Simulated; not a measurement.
# K2PdCl4, PBE with spin-orbit coupling: a self-consistent calculation at fixed positions

Program: an electronic-structure code (development build), plane waves with its own PAW datasets. The cell is strained, with displaced atoms. It was generated, and needn't be a real material.

## Input

Lengths are in Å, energies in eV and positions fractional. Keys for the starting density, mixing and convergence are left out.

```yaml
crystal:
  lattice:
    - [6.828931, 0.148359, -0.074019]
    - [0.148359, 7.146772, -0.009817]
    - [-0.043107, -0.005717, 4.100192]
  atoms:
    - { symbol: K, position: [0.996681, 0.503318, 0.507501] }
    - { symbol: K, position: [0.501387, 0.996966, 0.500555] }
    - { symbol: Pd, position: [0.998631, 0.998284, 0.991732] }
    - { symbol: Cl, position: [0.230373, 0.228483, 0.007967] }
    - { symbol: Cl, position: [0.770322, 0.230977, 0.99907] }
    - { symbol: Cl, position: [0.772521, 0.769597, 0.003731] }
    - { symbol: Cl, position: [0.223944, 0.768982, 0.993752] }
kpoints:
  mp_grid: { grid: [3, 3, 5], shift: [0.5, 0.0, 0.0] }
magnetization:
  noncollinear: true
  spin_orbit: true
scf:
  occupations: { method: gaussian, width: 0.0873 }
hamiltonian:
  pseudopotentials: { kind: paw_fr }
  xc: pbe
basis:
  ecutwfc: 420
```

## Result

- Free energy: -14378.0866 eV per cell, -2054.0124 eV per atom (its zero depends on the PAW datasets)
- Energy extrapolated to zero smearing: -14378.0866 eV per cell
- Valence electrons: 64
- k-points at the start of the run: 23
- Spin: spinor wavefunctions, with every site's spin moment under 0.01 μB

Electrons near each atom are the smooth valence density's integral over a sphere (radii in Å: K 1.40, Pd 1.40, Cl 1.28). The spheres may overlap, only waves up to 11 Å⁻¹ are summed, and the values aren't ionic charges.

| Atom | Electrons |
|---|---|
| K 1 | 7.83 |
| K 2 | 7.83 |
| Pd 3 | 17.57 |
| Cl 4 | 6.25 |
| Cl 5 | 6.30 |
| Cl 6 | 6.27 |
| Cl 7 | 6.33 |

Long-wave Fourier components of the smooth valence density, as its integral over the cell times exp(-iG·r), in electrons:

| h k l | d, Å | Re | Im |
|---|---|---|---|
| 0 1 0 | 7.142 | 19.6 | 0.48 |
| 1 0 0 | 6.823 | 19.8 | 0.38 |
| 1 1 0 | 5.042 | 1.54 | 0.46 |
| 1 -1 0 | 4.832 | 1.56 | -0.48 |
| 0 0 1 | 4.099 | 20.8 | 0.91 |
| 0 2 0 | 3.571 | 7.73 | 0.16 |
| 0 1 -1 | 3.559 | 15.3 | -0.48 |
| 0 1 1 | 3.552 | 14.8 | 0.31 |
| 1 0 -1 | 3.547 | 15.3 | -0.95 |
| 1 0 1 | 3.482 | 15.1 | 0.86 |
| 2 0 0 | 3.412 | 7.97 | 0.22 |
| 1 2 0 | 3.220 | 10.0 | 0.10 |
| 1 1 -1 | 3.208 | 23.0 | -0.35 |
| 1 1 1 | 3.154 | 22.6 | 1.24 |

This state isn't known to be the ground state.
